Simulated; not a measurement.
# Si8Nd4, r2SCAN: a self-consistent calculation at fixed positions

Program: an electronic-structure code (development build), plane waves with its own PAW datasets. The cell is a known structure type with other elements put in, at an estimated volume. It was generated, and needn't be a real material.

## Input

Lengths are in Å, energies in eV and positions fractional. Keys for the starting density, mixing and convergence are left out.

```yaml
crystal:
  lattice:
    - [2.00535172, 6.01605418, -6.61681733]
    - [4.01070246, 0.0, 0.0]
    - [-2.00535172, 2.00535074, 6.61681733]
  atoms:
    - { symbol: Si, position: [0.29165, 0.4167, 0.12505] }
    - { symbol: Si, position: [0.79165, 0.4167, 0.62505] }
    - { symbol: Si, position: [0.41665, 0.6667, 0.75005] }
    - { symbol: Si, position: [0.91665, 0.6667, 0.25005] }
    - { symbol: Si, position: [0.33335, 0.8333, 0.99995] }
    - { symbol: Si, position: [0.83335, 0.8333, 0.49995] }
    - { symbol: Si, position: [0.20835, 0.5833, 0.37495] }
    - { symbol: Si, position: [0.70835, 0.5833, 0.87495] }
    - { symbol: Nd, position: [0.0, 0.0, 0.0], spin: 3.0 }
    - { symbol: Nd, position: [0.5, 0.0, 0.5], spin: -3.0 }
    - { symbol: Nd, position: [0.125, 0.25, 0.625], spin: 3.0 }
    - { symbol: Nd, position: [0.625, 0.25, 0.125], spin: -3.0 }
kpoints:
  mp_grid: { grid: [3, 5, 3], shift: [0.0, 0.0, 0.5] }
magnetization:
  spin_polarized: true
scf:
  occupations: { method: gaussian, width: 0.0592 }
hamiltonian:
  pseudopotentials: { kind: paw }
  xc: r2scan
basis:
  ecutwfc: 500
```

## Result

- Free energy: -34500.2749 eV per cell, -2875.0229 eV per atom (its zero depends on the PAW datasets)
- Energy extrapolated to zero smearing: -34500.2704 eV per cell
- Valence electrons: 88
- k-points at the start of the run: 23 (the crystal's symmetry wasn't imposed)
- Spin: collinear
- Total spin moment of the cell: about 0.0 μB

Electrons near each atom are the smooth valence density's integral over a sphere (radii in Å: Si 1.40, Nd 1.40). The spheres may overlap, only waves up to 11 Å⁻¹ are summed, and the values aren't ionic charges. The spin moments are the program's own, from other spheres that don't overlap.

| Atom | Electrons | Spin moment, μB |
|---|---|---|
| Si 1 | 3.91 | 0.00 |
| Si 2 | 3.91 | 0.00 |
| Si 3 | 3.92 | 0.01 |
| Si 4 | 3.92 | -0.01 |
| Si 5 | 3.91 | 0.00 |
| Si 6 | 3.91 | 0.00 |
| Si 7 | 3.92 | -0.01 |
| Si 8 | 3.92 | 0.01 |
| Nd 9 | 11.71 | 3.12 |
| Nd 10 | 11.71 | -3.12 |
| Nd 11 | 11.71 | 3.12 |
| Nd 12 | 11.71 | -3.12 |

Long-wave Fourier components of the smooth valence density, as its integral over the cell times exp(-iG·r), in electrons:

| h k l | d, Å | Re | Im |
|---|---|---|---|
| 1 1 -1 | 3.838 | 10.6 | 10.6 |
| 2 0 0 | 3.838 | 10.6 | -10.6 |
| 0 1 0 | 3.838 | 10.6 | -10.6 |
| 1 0 1 | 3.838 | 10.6 | 10.6 |
| 2 0 -2 | 3.308 | 23.7 | 0.00 |
| 2 1 -2 | 2.967 | 12.8 | -12.8 |
| 3 0 -1 | 2.967 | 12.8 | 12.8 |
| 1 -1 -1 | 2.967 | 12.8 | -12.8 |
| 0 0 2 | 2.967 | 12.8 | -12.8 |
| 2 1 0 | 2.836 | 0.00 | -0.02 |
| 3 1 -1 | 2.607 | 24.0 | 0.00 |
| 0 1 -2 | 2.607 | 24.0 | 0.00 |
| 2 -1 0 | 2.607 | 24.0 | 0.00 |
| 1 1 1 | 2.607 | 24.0 | 0.00 |

This state isn't known to be the ground state. An open f shell has many self-consistent states, and a run often ends in a higher one.
